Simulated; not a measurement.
# S4MgIn2, r2SCAN: a self-consistent calculation at fixed positions

Program: an electronic-structure code (development build), plane waves with its own PAW datasets. The cell is a known structure type with other elements put in, at an estimated volume. It was generated, and needn't be a real material.

## Input

Lengths are in Å, energies in eV and positions fractional. Keys for the starting density, mixing and convergence are left out.

```yaml
crystal:
  lattice:
    - [3.887954, 0.0, 0.0]
    - [-1.943977, 3.367069, 0.0]
    - [-1.943977, 1.122356, 12.47511]
  atoms:
    - { symbol: S, position: [0.459, 0.541, 0.377] }
    - { symbol: S, position: [0.294, 0.706, 0.882] }
    - { symbol: S, position: [0.872, 0.128, 0.616] }
    - { symbol: S, position: [0.04, 0.96, 0.12] }
    - { symbol: Mg, position: [0.396, 0.604, 0.188] }
    - { symbol: In, position: [0.166, 0.834, 0.498] }
    - { symbol: In, position: [0.937, 0.063, 0.811] }
kpoints:
  mp_grid: { grid: [5, 5, 2], shift: [0.0, 0.0, 0.5] }
magnetization:
  spin_polarized: false
scf:
  occupations: { method: fermi_dirac, width: 0.0555 }
  lower_state_search: "off"
hamiltonian:
  pseudopotentials: { kind: paw }
  xc: r2scan
basis:
  ecutwfc: 500
```

## Result

- Free energy: -16779.3989 eV per cell, -2397.0570 eV per atom (its zero depends on the PAW datasets)
- Energy extrapolated to zero smearing: -16779.3968 eV per cell
- Valence electrons: 60
- k-points at the start of the run: 15
- Spin: not polarised

Electrons near each atom are the smooth valence density's integral over a sphere (radii in Å: S 1.32, Mg 1.40, In 1.40). The spheres may overlap, only waves up to 11 Å⁻¹ are summed, and the values aren't ionic charges.

| Atom | Electrons |
|---|---|
| S 1 | 5.32 |
| S 2 | 5.43 |
| S 3 | 5.39 |
| S 4 | 5.42 |
| Mg 5 | 9.22 |
| In 6 | 11.27 |
| In 7 | 11.61 |

Long-wave Fourier components of the smooth valence density, as the integral over the cell of the density times exp(-iG·r), in electrons:

| h k l | d, Å | Re | Im |
|---|---|---|---|
| 0 0 1 | 12.475 | -4.01 | 2.04 |
| 0 0 2 | 6.238 | -1.75 | 1.43 |
| 0 0 3 | 4.158 | -25.3 | -0.91 |
| 0 1 0 | 3.353 | 7.25 | 10.8 |
| 1 0 0 | 3.353 | 7.25 | -10.8 |
| 1 -1 -1 | 3.353 | 7.25 | 10.8 |
| 0 1 1 | 3.314 | 6.35 | 10.5 |
| 1 0 -1 | 3.314 | 6.35 | -10.5 |
| 1 -1 0 | 3.314 | 6.35 | 10.5 |
| 0 1 -1 | 3.168 | -8.84 | -15.4 |
| 1 0 1 | 3.168 | -8.84 | 15.4 |
| 1 -1 -2 | 3.168 | -8.84 | -15.4 |
| 0 0 4 | 3.119 | -3.07 | -0.55 |
| 0 1 2 | 3.071 | 3.26 | 6.60 |

This state isn't known to be the ground state.
